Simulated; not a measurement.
# O2, PBE: a self-consistent calculation at fixed positions

Program: an electronic-structure code (development build), plane waves with its own PAW datasets. The system is an isolated atom, molecule or cluster in a periodic box.

## Input

Lengths are in Å, energies in eV and positions fractional. Keys for the starting density, mixing and convergence are left out.

```yaml
crystal:
  lattice:
    - [10.879218, 0.0, 0.0]
    - [0.0, 11.730717, 0.0]
    - [0.0, 0.0, 10.203005]
  atoms:
    - { symbol: O, position: [0.227948, 0.066674, 0.878753] }
    - { symbol: O, position: [0.278398, 0.160315, 0.863689] }
kpoints:
  mp_grid: { grid: [1, 1, 1], shift: [0.0, 0.0, 0.0] }
magnetization:
  spin_polarized: false
scf:
  occupations: { method: fermi_dirac }
  lower_state_search: "off"
hamiltonian:
  pseudopotentials: { kind: paw }
  xc: pbe
basis:
  ecutwfc: 420
```

## Result

- Free energy: -1129.0629 eV per cell, -564.5315 eV per atom (its zero depends on the PAW datasets)
- Energy extrapolated to zero smearing: -1128.9243 eV per cell
- Valence electrons: 12
- k-points at the start of the run: 1
- Spin: not polarised

Electrons near each atom are the smooth valence density's integral over a sphere (radii in Å: O 0.95). The spheres may overlap, only waves up to 11 Å⁻¹ are summed, and the values aren't ionic charges.

| Atom | Electrons |
|---|---|
| O 1 | 5.80 |
| O 2 | 5.80 |

Long-wave Fourier components of the smooth valence density, as its integral over the cell times exp(-iG·r), in electrons:

| h k l | d, Å | Re | Im |
|---|---|---|---|
| 0 1 0 | 11.731 | 8.46 | -7.32 |
| 1 0 0 | 10.879 | -0.23 | -11.5 |
| 0 0 1 | 10.203 | 8.00 | 8.39 |
| 1 1 0 | 7.977 | -6.83 | -7.59 |
| 1 -1 0 | 7.977 | 7.20 | -8.67 |
| 0 1 1 | 7.699 | 10.9 | 1.05 |
| 0 1 -1 | 7.699 | 0.52 | -10.6 |
| 1 0 1 | 7.442 | 7.96 | -7.90 |
| 1 0 -1 | 7.442 | -8.14 | -7.46 |
| 1 1 1 | 6.284 | 0.77 | -10.1 |
| 1 1 -1 | 6.284 | -9.63 | -0.28 |
| 1 -1 1 | 6.284 | 10.8 | -0.74 |
| 1 -1 -1 | 6.284 | -1.27 | -10.9 |
| 0 2 0 | 5.865 | 1.30 | -8.91 |

This state isn't known to be the ground state.
